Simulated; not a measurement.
# Ba2Ag2Bi2Si, PBE: a self-consistent calculation at fixed positions

Program: an electronic-structure code (development build), plane waves with its own PAW datasets. The cell is a crystal's, with a point defect. It was generated, and needn't be a real material.

## Input

Lengths are in Å, energies in eV and positions fractional. Keys for the starting density, mixing and convergence are left out.

```yaml
crystal:
  lattice:
    - [4.83022, 0.004168, -0.004993]
    - [-2.4115, 4.313327, 0.004137]
    - [-0.00922, 0.003497, 9.461299]
  atoms:
    - { symbol: Ba, position: [0.992121, 0.020982, 0.998692] }
    - { symbol: Ba, position: [0.992975, 0.985111, 0.490018] }
    - { symbol: Ag, position: [0.315014, 0.663962, 0.252762] }
    - { symbol: Ag, position: [0.641576, 0.310488, 0.762536] }
    - { symbol: Bi, position: [0.314781, 0.648504, 0.746567] }
    - { symbol: Bi, position: [0.663729, 0.323521, 0.249162] }
    - { symbol: Si, position: [0.34411, 0.679665, 0.970258] }
kpoints:
  mp_grid: { grid: [4, 4, 2], shift: [0.0, 0.5, 0.0] }
magnetization:
  spin_polarized: false
scf:
  occupations: { method: gaussian, width: 0.0529 }
  lower_state_search: "off"
hamiltonian:
  pseudopotentials: { kind: paw }
  xc: pbe
basis:
  ecutwfc: 420
```

## Result

- Free energy: -52507.9723 eV per cell, -7501.1389 eV per atom (its zero depends on the PAW datasets)
- Energy extrapolated to zero smearing: -52507.9681 eV per cell
- Valence electrons: 92
- k-points at the start of the run: 16
- Spin: not polarised

Electrons near each atom are the smooth valence density's integral over a sphere (radii in Å: Ba 1.40, Ag 1.40, Bi 1.40, Si 1.40). The spheres may overlap, only waves up to 11 Å⁻¹ are summed, and the values aren't ionic charges.

| Atom | Electrons |
|---|---|
| Ba 1 | 7.55 |
| Ba 2 | 7.36 |
| Ag 3 | 18.13 |
| Ag 4 | 18.06 |
| Bi 5 | 13.28 |
| Bi 6 | 12.95 |
| Si 7 | 3.90 |

Long-wave Fourier components of the smooth valence density, as its integral over the cell times exp(-iG·r), in electrons:

| h k l | d, Å | Re | Im |
|---|---|---|---|
| 0 0 1 | 9.461 | 4.45 | 0.03 |
| 0 0 2 | 4.731 | -39.5 | 4.21 |
| 0 1 0 | 4.315 | -14.6 | -0.37 |
| 1 0 0 | 4.218 | -15.6 | -4.03 |
| 1 -1 0 | 4.212 | -17.6 | 1.83 |
| 0 1 1 | 3.927 | 8.02 | -0.67 |
| 0 1 -1 | 3.925 | -9.91 | -1.16 |
| 1 0 -1 | 3.854 | 5.31 | 2.45 |
| 1 -1 -1 | 3.851 | -8.63 | 0.00 |
| 1 0 1 | 3.851 | -8.39 | -2.78 |
| 1 -1 1 | 3.845 | 6.10 | 2.68 |
| 0 1 2 | 3.189 | 28.6 | 2.11 |
| 0 1 -2 | 3.187 | 26.0 | 2.90 |
| 0 0 3 | 3.154 | -0.58 | 0.38 |

This state isn't known to be the ground state.
